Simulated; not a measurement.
# S6Ba2Ag2N2, r2SCAN: a self-consistent calculation at fixed positions

Program: an electronic-structure code (development build), plane waves with its own PAW datasets. The cell is a known structure type with other elements put in, at an estimated volume. It was generated, and needn't be a real material.

## Input

Lengths are in Å, energies in eV and positions fractional. Keys for the starting density, mixing and convergence are left out.

```yaml
crystal:
  lattice:
    - [0.0, 3.856665, 0.0]
    - [8.330166, -1.928333, 0.0]
    - [1.87104, 0.0, -7.958489]
  atoms:
    - { symbol: S, position: [0.5, 0.0, 0.5] }
    - { symbol: S, position: [0.6764, 0.3528, 0.6986] }
    - { symbol: S, position: [0.3236, 0.6472, 0.3014] }
    - { symbol: S, position: [0.0, 0.0, 0.0] }
    - { symbol: S, position: [0.3263, 0.6526, 0.8683] }
    - { symbol: S, position: [0.6737, 0.3474, 0.1317] }
    - { symbol: Ba, position: [0.136, 0.272, 0.4315] }
    - { symbol: Ba, position: [0.864, 0.728, 0.5685] }
    - { symbol: Ag, position: [0.5138, 0.0276, 0.7911] }
    - { symbol: Ag, position: [0.4862, 0.9724, 0.2089] }
    - { symbol: "N", position: [0.1638, 0.3276, 0.9195] }
    - { symbol: "N", position: [0.8362, 0.6724, 0.0805] }
kpoints:
  mp_grid: { grid: [5, 3, 3], shift: [0.0, 0.0, 0.5] }
magnetization:
  spin_polarized: false
scf:
  occupations: { method: cold, width: 0.0437 }
  lower_state_search: "off"
hamiltonian:
  pseudopotentials: { kind: paw }
  xc: r2scan
basis:
  ecutwfc: 500
```

## Result

- Free energy: -33336.7644 eV per cell, -2778.0637 eV per atom (its zero depends on the PAW datasets)
- Energy extrapolated to zero smearing: -33336.7643 eV per cell
- Valence electrons: 104
- k-points at the start of the run: 23
- Spin: not polarised

Electrons near each atom are the smooth valence density's integral over a sphere (radii in Å: S 1.32, Ba 1.40, Ag 1.40, N 1.02). The spheres may overlap, only waves up to 11 Å⁻¹ are summed, and the values aren't ionic charges.

| Atom | Electrons |
|---|---|
| S 1 | 5.55 |
| S 2 | 5.14 |
| S 3 | 5.14 |
| S 4 | 5.18 |
| S 5 | 4.95 |
| S 6 | 4.95 |
| Ba 7 | 7.45 |
| Ba 8 | 7.45 |
| Ag 9 | 18.06 |
| Ag 10 | 18.06 |
| N 11 | 4.06 |
| N 12 | 4.06 |

Long-wave Fourier components of the smooth valence density, as its integral over the cell times exp(-iG·r), in electrons:

| h k l | d, Å | Re | Im |
|---|---|---|---|
| 0 1 0 | 8.109 | 26.5 | 0.00 |
| 0 0 1 | 7.958 | 6.00 | 0.00 |
| 0 1 1 | 6.468 | 9.68 | 0.00 |
| 0 1 -1 | 5.124 | -0.74 | 0.00 |
| 0 2 0 | 4.054 | 16.6 | 0.00 |
| 0 2 1 | 4.002 | 17.4 | 0.00 |
| 0 0 2 | 3.979 | -14.0 | 0.00 |
| 0 1 2 | 3.947 | -10.3 | 0.00 |
| 1 0 0 | 3.752 | -25.1 | 0.00 |
| 1 -1 0 | 3.752 | -25.1 | 0.00 |
| 1 0 1 | 3.465 | -6.95 | 0.00 |
| 1 -1 -1 | 3.465 | -6.95 | 0.00 |
| 1 0 -1 | 3.326 | -0.15 | 0.00 |
| 1 -1 1 | 3.326 | -0.15 | 0.00 |

This state isn't known to be the ground state.
